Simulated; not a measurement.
# Rb4Si2As4, PBE with spin-orbit coupling: a self-consistent calculation at fixed positions

Program: an electronic-structure code (development build), plane waves with its own PAW datasets. The cell is a known structure type with other elements put in, at an estimated volume. It was generated, and needn't be a real material.

## Input

Lengths are in Å, energies in eV and positions fractional. Keys for the starting density, mixing and convergence are left out.

```yaml
crystal:
  lattice:
    - [0.0, 0.0, 6.765634]
    - [6.866892, -3.630794, 3.382817]
    - [6.866892, 3.630794, -3.382817]
  atoms:
    - { symbol: Rb, position: [0.337, 0.0186, 0.6926] }
    - { symbol: Rb, position: [0.663, 0.9814, 0.3074] }
    - { symbol: Rb, position: [0.163, 0.6926, 0.0186] }
    - { symbol: Rb, position: [0.837, 0.3074, 0.9814] }
    - { symbol: Si, position: [0.25, 0.5, 0.5] }
    - { symbol: Si, position: [0.75, 0.5, 0.5] }
    - { symbol: As, position: [0.3269, 0.7761, 0.4299] }
    - { symbol: As, position: [0.6731, 0.2239, 0.5701] }
    - { symbol: As, position: [0.1731, 0.4299, 0.7761] }
    - { symbol: As, position: [0.8269, 0.5701, 0.2239] }
kpoints:
  mp_grid: { grid: [4, 3, 3], shift: [0.5, 0.0, 0.0] }
magnetization:
  noncollinear: true
  spin_orbit: true
scf:
  occupations: { method: fermi_dirac }
hamiltonian:
  pseudopotentials: { kind: paw_fr }
  xc: pbe
basis:
  ecutwfc: 420
```

## Result

- Free energy: -33772.1237 eV per cell, -3377.2124 eV per atom (its zero depends on the PAW datasets)
- Energy extrapolated to zero smearing: -33772.1216 eV per cell
- Valence electrons: 104
- k-points at the start of the run: 12
- Spin: spinor wavefunctions, with every site's spin moment under 0.01 μB

Electrons near each atom are the smooth valence density's integral over a sphere (radii in Å: Rb 1.40, Si 1.40, As 1.40). The spheres may overlap, only waves up to 11 Å⁻¹ are summed, and the values aren't ionic charges.

| Atom | Electrons |
|---|---|
| Rb 1 | 7.47 |
| Rb 2 | 7.47 |
| Rb 3 | 7.47 |
| Rb 4 | 7.47 |
| Si 5 | 3.16 |
| Si 6 | 3.16 |
| As 7 | 14.01 |
| As 8 | 14.01 |
| As 9 | 14.01 |
| As 10 | 14.01 |

Long-wave Fourier components of the smooth valence density, as its integral over the cell times exp(-iG·r), in electrons:

| h k l | d, Å | Re | Im |
|---|---|---|---|
| 0 1 1 | 6.867 | 14.2 | 0.00 |
| 0 0 1 | 6.420 | -17.0 | 0.00 |
| 0 1 0 | 6.420 | -17.0 | 0.00 |
| 1 1 1 | 4.016 | -21.9 | 0.00 |
| 1 -1 -1 | 4.016 | 21.9 | 0.00 |
| 1 0 -2 | 4.016 | -21.9 | 0.00 |
| 1 2 0 | 4.016 | 21.9 | 0.00 |
| 0 1 2 | 3.873 | -5.67 | 0.00 |
| 0 2 1 | 3.873 | -5.67 | 0.00 |
| 0 1 -1 | 3.631 | -31.9 | 0.00 |
| 0 2 2 | 3.433 | -51.5 | 0.00 |
| 2 1 -1 | 3.383 | 60.5 | 0.00 |
| 0 0 2 | 3.210 | -2.41 | 0.00 |
| 0 2 0 | 3.210 | -2.41 | 0.00 |

This state isn't known to be the ground state.
